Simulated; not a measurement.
# Nd2N2As2O2, r2SCAN: a self-consistent calculation at fixed positions

Program: an electronic-structure code (development build), plane waves with its own PAW datasets. The cell is a known structure type with other elements put in, at an estimated volume. It was generated, and needn't be a real material.

## Input

Lengths are in Å, energies in eV and positions fractional. Keys for the starting density, mixing and convergence are left out.

```yaml
crystal:
  lattice:
    - [3.93274429, 0.0, 0.0]
    - [0.0, 3.93274429, 0.0]
    - [0.0, 0.0, 8.79270557]
  atoms:
    - { symbol: Nd, position: [0.25, 0.25, 0.1346] }
    - { symbol: Nd, position: [0.75, 0.75, 0.8654] }
    - { symbol: "N", position: [0.75, 0.25, 0.5] }
    - { symbol: "N", position: [0.25, 0.75, 0.5] }
    - { symbol: As, position: [0.25, 0.25, 0.6688] }
    - { symbol: As, position: [0.75, 0.75, 0.3312] }
    - { symbol: O, position: [0.75, 0.25, 0.0] }
    - { symbol: O, position: [0.25, 0.75, 0.0] }
kpoints:
  mp_grid: { grid: [5, 5, 2], shift: [0.0, 0.0, 0.5] }
magnetization:
  spin_polarized: false
scf:
  occupations: { method: fermi_dirac }
  lower_state_search: standard
hamiltonian:
  pseudopotentials: { kind: paw }
  xc: r2scan
basis:
  ecutwfc: 500
```

## Result

- Free energy: -26321.8164 eV per cell, -3290.2270 eV per atom (its zero depends on the PAW datasets)
- Energy extrapolated to zero smearing: -26321.4801 eV per cell
- Valence electrons: 80
- k-points at the start of the run: 25 (the crystal's symmetry wasn't imposed)
- Spin: not polarised

Electrons near each atom are the smooth valence density's integral over a sphere (radii in Å: Nd 1.40, N 1.02, As 1.40, O 0.95). The spheres may overlap, only waves up to 11 Å⁻¹ are summed, and the values aren't ionic charges.

| Atom | Electrons |
|---|---|
| Nd 1 | 11.63 |
| Nd 2 | 11.63 |
| N 3 | 4.33 |
| N 4 | 4.33 |
| As 5 | 13.73 |
| As 6 | 13.73 |
| O 7 | 5.76 |
| O 8 | 5.76 |

Long-wave Fourier components of the smooth valence density, as its integral over the cell times exp(-iG·r), in electrons:

| h k l | d, Å | Re | Im |
|---|---|---|---|
| 0 0 1 | 8.793 | 4.87 | 0.00 |
| 0 0 2 | 4.396 | 4.04 | 0.00 |
| 0 1 1 | 3.590 | 7.47 | 0.00 |
| 0 1 -1 | 3.590 | -7.48 | 0.00 |
| 1 0 1 | 3.590 | 7.47 | 0.00 |
| 1 0 -1 | 3.590 | -7.48 | 0.00 |
| 0 1 2 | 2.931 | -29.4 | 0.00 |
| 0 1 -2 | 2.931 | 29.4 | 0.00 |
| 1 0 2 | 2.931 | -29.4 | 0.00 |
| 1 0 -2 | 2.931 | 29.4 | 0.00 |
| 0 0 3 | 2.931 | 11.6 | 0.00 |
| 1 1 0 | 2.781 | -15.9 | 0.00 |
| 1 -1 0 | 2.781 | 15.9 | 0.00 |
| 1 1 1 | 2.651 | 4.00 | 0.00 |

This state isn't known to be the ground state.
